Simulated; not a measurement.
# O3LaV, a composed functional: a self-consistent calculation at fixed positions

Program: an electronic-structure code (development build), plane waves with its own PAW datasets. The cell matches entry 4124856 of the Crystallography Open Database, at 0.975 times its volume per atom.

## Input

Lengths are in Å, energies in eV and positions fractional. Keys for the starting density, mixing and convergence are left out.

```yaml
crystal:
  lattice:
    - [3.87717, 0.0, 0.0]
    - [0.0, 3.87717, 0.0]
    - [0.0, 0.0, 3.87717]
  atoms:
    - { symbol: O, position: [0.5, 0.5, 0.0] }
    - { symbol: O, position: [0.0, 0.5, 0.5] }
    - { symbol: O, position: [0.5, 0.0, 0.5] }
    - { symbol: La, position: [0.0, 0.0, 0.0] }
    - { symbol: V, position: [0.5, 0.5, 0.5], spin: 2.0 }
kpoints:
  mp_grid: { grid: [5, 5, 5], shift: [0, 0, 0] }
magnetization:
  spin_polarized: true
scf:
  occupations: { method: fermi_dirac }
hamiltonian:
  pseudopotentials: { kind: paw }
  xc:
    exchange: pbe
    correlation: pbe
    exx: { coeff: 0.358, omega: 0.307 }
basis:
  ecutwfc: 420
```

## Result

- Free energy: -10876.9435 eV per cell, -2175.3887 eV per atom (its zero depends on the PAW datasets)
- Energy extrapolated to zero smearing: -10876.9435 eV per cell
- Valence electrons: 42
- k-points at the start of the run: 10
- Spin: collinear
- Total spin moment of the cell: about 2.0 μB

Electrons near each atom are the smooth valence density's integral over a sphere (radii in Å: O 0.95, La 1.40, V 1.40). The spheres may overlap, only waves up to 11 Å⁻¹ are summed, and the values aren't ionic charges. The spin moments are the program's own, from other spheres that don't overlap.

| Atom | Electrons | Spin moment, μB |
|---|---|---|
| O 1 | 5.83 | 0.02 |
| O 2 | 5.83 | 0.02 |
| O 3 | 5.83 | 0.02 |
| La 4 | 8.02 | 0.01 |
| V 5 | 13.45 | 1.48 |

Long-wave Fourier components of the smooth valence density, as the integral over the cell of the density times exp(-iG·r), in electrons:

| h k l | d, Å | Re | Im |
|---|---|---|---|
| 0 0 1 | 3.877 | -9.15 | 0.00 |
| 0 1 0 | 3.877 | -9.15 | 0.00 |
| 1 0 0 | 3.877 | -9.15 | 0.00 |
| 0 1 1 | 2.742 | 6.85 | 0.00 |
| 0 1 -1 | 2.742 | 6.74 | 0.00 |
| 1 0 1 | 2.742 | 6.74 | 0.00 |
| 1 0 -1 | 2.742 | 6.85 | 0.00 |
| 1 1 0 | 2.742 | 6.74 | 0.00 |
| 1 -1 0 | 2.742 | 6.85 | 0.00 |
| 1 1 1 | 2.239 | 6.27 | 0.00 |
| 1 1 -1 | 2.239 | 6.27 | 0.00 |
| 1 -1 1 | 2.239 | 6.27 | 0.00 |
| 1 -1 -1 | 2.239 | 6.17 | 0.00 |
| 0 0 2 | 1.939 | 15.5 | 0.00 |

This state isn't known to be the ground state. A hybrid can settle in a wrong state on a partly filled d or f shell, so these values are doubtful.
